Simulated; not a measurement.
# NbI6Li2, r2SCAN: a self-consistent calculation at fixed positions

Program: an electronic-structure code (development build), plane waves with its own PAW datasets. The cell is a known structure type with other elements put in, then strained and with its atoms displaced. It was generated, and needn't be a real material.

## Input

Lengths are in Å, energies in eV and positions fractional. Keys for the starting density, mixing and convergence are left out.

```yaml
crystal:
  lattice:
    - [3.791686, 5.968216, 0.054134]
    - [-3.565712, 5.837751, 0.006864]
    - [0.043973, 0.032761, 6.514804]
  atoms:
    - { symbol: Nb, position: [0.015938, 0.984597, 0.998312] }
    - { symbol: I, position: [0.370366, 0.661144, 0.247388] }
    - { symbol: I, position: [0.039817, 0.364182, 0.274638] }
    - { symbol: I, position: [0.700051, 0.978949, 0.286724] }
    - { symbol: I, position: [0.972233, 0.686242, 0.703024] }
    - { symbol: I, position: [0.667315, 0.365265, 0.697642] }
    - { symbol: I, position: [0.334713, 0.98081, 0.804424] }
    - { symbol: Li, position: [0.34105, 0.300769, 0.476267] }
    - { symbol: Li, position: [0.730669, 0.64201, 0.422613] }
kpoints:
  mp_grid: { grid: [3, 3, 3], shift: [0.5, 0.0, 0.0] }
magnetization:
  spin_polarized: false
scf:
  occupations: { method: fermi_dirac }
  lower_state_search: "off"
hamiltonian:
  pseudopotentials: { kind: paw }
  xc: r2scan
basis:
  ecutwfc: 500
```

## Result

- Free energy: -50146.9341 eV per cell, -5571.8816 eV per atom (its zero depends on the PAW datasets)
- Energy extrapolated to zero smearing: -50146.8291 eV per cell
- Valence electrons: 121
- k-points at the start of the run: 14
- Spin: not polarised

Electrons near each atom are the smooth valence density's integral over a sphere (radii in Å: Nb 1.40, I 1.40, Li 1.40). The spheres may overlap, only waves up to 11 Å⁻¹ are summed, and the values aren't ionic charges.

| Atom | Electrons |
|---|---|
| Nb 1 | 10.93 |
| I 2 | 15.11 |
| I 3 | 15.21 |
| I 4 | 15.17 |
| I 5 | 15.12 |
| I 6 | 15.09 |
| I 7 | 15.15 |
| Li 8 | 2.76 |
| Li 9 | 3.23 |

Long-wave Fourier components of the smooth valence density, as its integral over the cell times exp(-iG·r), in electrons:

| h k l | d, Å | Re | Im |
|---|---|---|---|
| 0 0 1 | 6.514 | -3.49 | -3.21 |
| 1 0 0 | 6.346 | 8.46 | 1.65 |
| 0 1 0 | 6.140 | 4.35 | 8.24 |
| 1 1 0 | 5.900 | 3.85 | -1.99 |
| 1 0 1 | 4.583 | 3.18 | -11.1 |
| 1 0 -1 | 4.509 | 7.61 | -12.5 |
| 0 1 -1 | 4.481 | 18.1 | 0.19 |
| 0 1 1 | 4.455 | 17.7 | 5.76 |
| 1 1 1 | 4.394 | 15.4 | -3.34 |
| 1 1 -1 | 4.352 | 6.65 | -13.0 |
| 1 -1 0 | 3.676 | -12.4 | -1.69 |
| 2 1 0 | 3.522 | -35.3 | 8.08 |
| 1 2 0 | 3.416 | -16.0 | 5.54 |
| 0 0 2 | 3.257 | -46.6 | 4.40 |

This state isn't known to be the ground state.
